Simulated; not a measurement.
# Fe2O6Bi2, PBE +U: a self-consistent calculation at fixed positions

Program: an electronic-structure code (development build), plane waves with its own PAW datasets. The cell matches entry 1531017 of the Crystallography Open Database, at 0.997 times its volume per atom.

## Input

Lengths are in Å, energies in eV and positions fractional. Keys for the starting density, mixing and convergence are left out.

```yaml
crystal:
  lattice:
    - [3.97608772, 3.94842209, 0.0]
    - [3.92095628, -3.94842209, 0.0]
    - [0.02756572, 0.02737589, 3.94833216]
  atoms:
    - { symbol: Fe, position: [0.0, 0.5, 0.5], spin: 4.0 }
    - { symbol: Fe, position: [0.5, 0.0, 0.5], spin: 4.0 }
    - { symbol: O, position: [0.25, 0.75, 0.5], spin: 0.0 }
    - { symbol: O, position: [0.75, 0.25, 0.5], spin: 0.0 }
    - { symbol: O, position: [0.25, 0.25, 0.5], spin: 0.0 }
    - { symbol: O, position: [0.75, 0.75, 0.5], spin: 0.0 }
    - { symbol: O, position: [0.0, 0.5, 0.0], spin: 0.0 }
    - { symbol: O, position: [0.5, 0.0, 0.0], spin: 0.0 }
    - { symbol: Bi, position: [0.0, 0.0, 0.0], spin: 0.0 }
    - { symbol: Bi, position: [0.5, 0.5, 0.0], spin: 0.0 }
kpoints:
  mp_grid: { grid: [3, 3, 5], shift: [0.0, 0.0, 0.0] }
magnetization:
  spin_polarized: true
scf:
  occupations: { method: fermi_dirac }
hamiltonian:
  pseudopotentials: { kind: paw }
  xc: pbe
  hubbard:
    projectors: all-electron-ortho-atomic
    sites: [{ species: Fe, l: d, u_eff: 5.14 }]
basis:
  ecutwfc: 420
```

## Result

- Free energy: -37149.6433 eV per cell, -3714.9643 eV per atom (its zero depends on the PAW datasets)
- Energy extrapolated to zero smearing: -37149.6415 eV per cell
- Valence electrons: 98
- k-points at the start of the run: 23 (the crystal's symmetry wasn't imposed)
- Spin: collinear
- Total spin moment of the cell: about 0.0 μB

Electrons near each atom are the smooth valence density's integral over a sphere (radii in Å: Fe 1.40, O 0.95, Bi 1.40). The spheres may overlap, only waves up to 11 Å⁻¹ are summed, and the values aren't ionic charges. The spin moments are the program's own, from other spheres that don't overlap.

| Atom | Electrons | Spin moment, μB |
|---|---|---|
| Fe 1 | 16.12 | -3.89 |
| Fe 2 | 16.12 | 3.89 |
| O 3 | 5.66 | 0.00 |
| O 4 | 5.66 | 0.00 |
| O 5 | 5.66 | 0.00 |
| O 6 | 5.66 | 0.00 |
| O 7 | 5.66 | -0.14 |
| O 8 | 5.66 | 0.14 |
| Bi 9 | 12.34 | 0.00 |
| Bi 10 | 12.34 | 0.00 |

Long-wave Fourier components of the smooth valence density, as its integral over the cell times exp(-iG·r), in electrons:

| h k l | d, Å | Re | Im |
|---|---|---|---|
| 0 0 1 | 3.948 | -16.0 | 0.00 |
| 1 1 0 | 3.948 | -16.0 | 0.00 |
| 1 -1 0 | 3.948 | -16.0 | 0.00 |
| 1 1 1 | 2.802 | 27.3 | 0.00 |
| 1 -1 1 | 2.802 | 27.3 | 0.00 |
| 2 0 0 | 2.802 | 27.3 | 0.00 |
| 1 1 -1 | 2.782 | 27.1 | 0.00 |
| 0 2 0 | 2.782 | 27.1 | 0.00 |
| 1 -1 -1 | 2.782 | 27.1 | 0.00 |
| 2 0 1 | 2.296 | 14.0 | 0.00 |
| 0 2 -1 | 2.274 | 13.7 | 0.00 |
| 2 0 -1 | 2.274 | 13.7 | 0.00 |
| 0 2 1 | 2.274 | 13.7 | 0.00 |
| 0 0 2 | 1.974 | 42.9 | 0.00 |

This state isn't known to be the ground state.
